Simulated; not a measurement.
# Bi2Cd2Br2S3Os, r2SCAN: a self-consistent calculation at fixed positions

Program: an electronic-structure code (development build), plane waves with its own PAW datasets. The cell is a crystal's, with a point defect. It was generated, and needn't be a real material.

## Input

Lengths are in Å, energies in eV and positions fractional. Keys for the starting density, mixing and convergence are left out.

```yaml
crystal:
  lattice:
    - [0.093619, 3.948665, 0.056378]
    - [6.415633, -1.820269, -0.230916]
    - [0.489663, -0.134074, -9.779644]
  atoms:
    - { symbol: Bi, position: [0.272184, 0.581022, 0.306361] }
    - { symbol: Bi, position: [0.697171, 0.411875, 0.679095] }
    - { symbol: Cd, position: [0.979033, 0.057687, 0.016528] }
    - { symbol: Cd, position: [0.987524, 0.023787, 0.514975] }
    - { symbol: Br, position: [0.397081, 0.765381, 0.946542] }
    - { symbol: Br, position: [0.632409, 0.234497, 0.071774] }
    - { symbol: S, position: [0.422331, 0.705575, 0.560339] }
    - { symbol: S, position: [0.703626, 0.284718, 0.435031] }
    - { symbol: Os, position: [0.894996, 0.798333, 0.264848] }
    - { symbol: S, position: [0.04617, 0.176768, 0.743825] }
kpoints:
  mp_grid: { grid: [5, 3, 2], shift: [0.5, 0.0, 0.0] }
magnetization:
  spin_polarized: false
scf:
  occupations: { method: fermi_dirac }
  lower_state_search: "off"
hamiltonian:
  pseudopotentials: { kind: paw }
  xc: r2scan
total_charge: 2
basis:
  ecutwfc: 500
```

## Result

- Free energy: -61071.9753 eV per cell, -6107.1975 eV per atom (its zero depends on the PAW datasets)
- Energy extrapolated to zero smearing: -61071.8775 eV per cell
- Valence electrons: 116
- k-points at the start of the run: 16
- Spin: not polarised

Electrons near each atom are the smooth valence density's integral over a sphere (radii in Å: Bi 1.40, Cd 1.40, Br 1.40, S 1.32, Os 1.40). The spheres may overlap, only waves up to 11 Å⁻¹ are summed, and the values aren't ionic charges.

| Atom | Electrons |
|---|---|
| Bi 1 | 12.98 |
| Bi 2 | 12.71 |
| Cd 3 | 18.99 |
| Cd 4 | 18.69 |
| Br 5 | 5.92 |
| Br 6 | 6.40 |
| S 7 | 5.16 |
| S 8 | 5.29 |
| Os 9 | 14.78 |
| S 10 | 5.37 |

Long-wave Fourier components of the smooth valence density, as its integral over the cell times exp(-iG·r), in electrons:

| h k l | d, Å | Re | Im |
|---|---|---|---|
| 0 0 1 | 9.756 | -10.7 | -11.0 |
| 0 1 0 | 6.438 | 17.9 | -0.65 |
| 0 1 1 | 5.589 | 29.7 | -4.96 |
| 0 1 -1 | 5.181 | -10.1 | -2.23 |
| 0 0 2 | 4.878 | 13.8 | -6.52 |
| 0 1 2 | 4.052 | 23.8 | -19.3 |
| 1 0 0 | 3.824 | 28.0 | 11.0 |
| 0 1 -2 | 3.743 | 46.1 | -10.0 |
| 1 -1 0 | 3.720 | 24.2 | 8.77 |
| 1 0 -1 | 3.567 | 4.18 | 5.78 |
| 1 0 1 | 3.554 | -5.78 | -8.80 |
| 1 -1 -1 | 3.538 | -6.22 | 7.61 |
| 1 -1 1 | 3.416 | 2.08 | 0.43 |
| 0 0 3 | 3.252 | 18.9 | 7.67 |

This state isn't known to be the ground state.
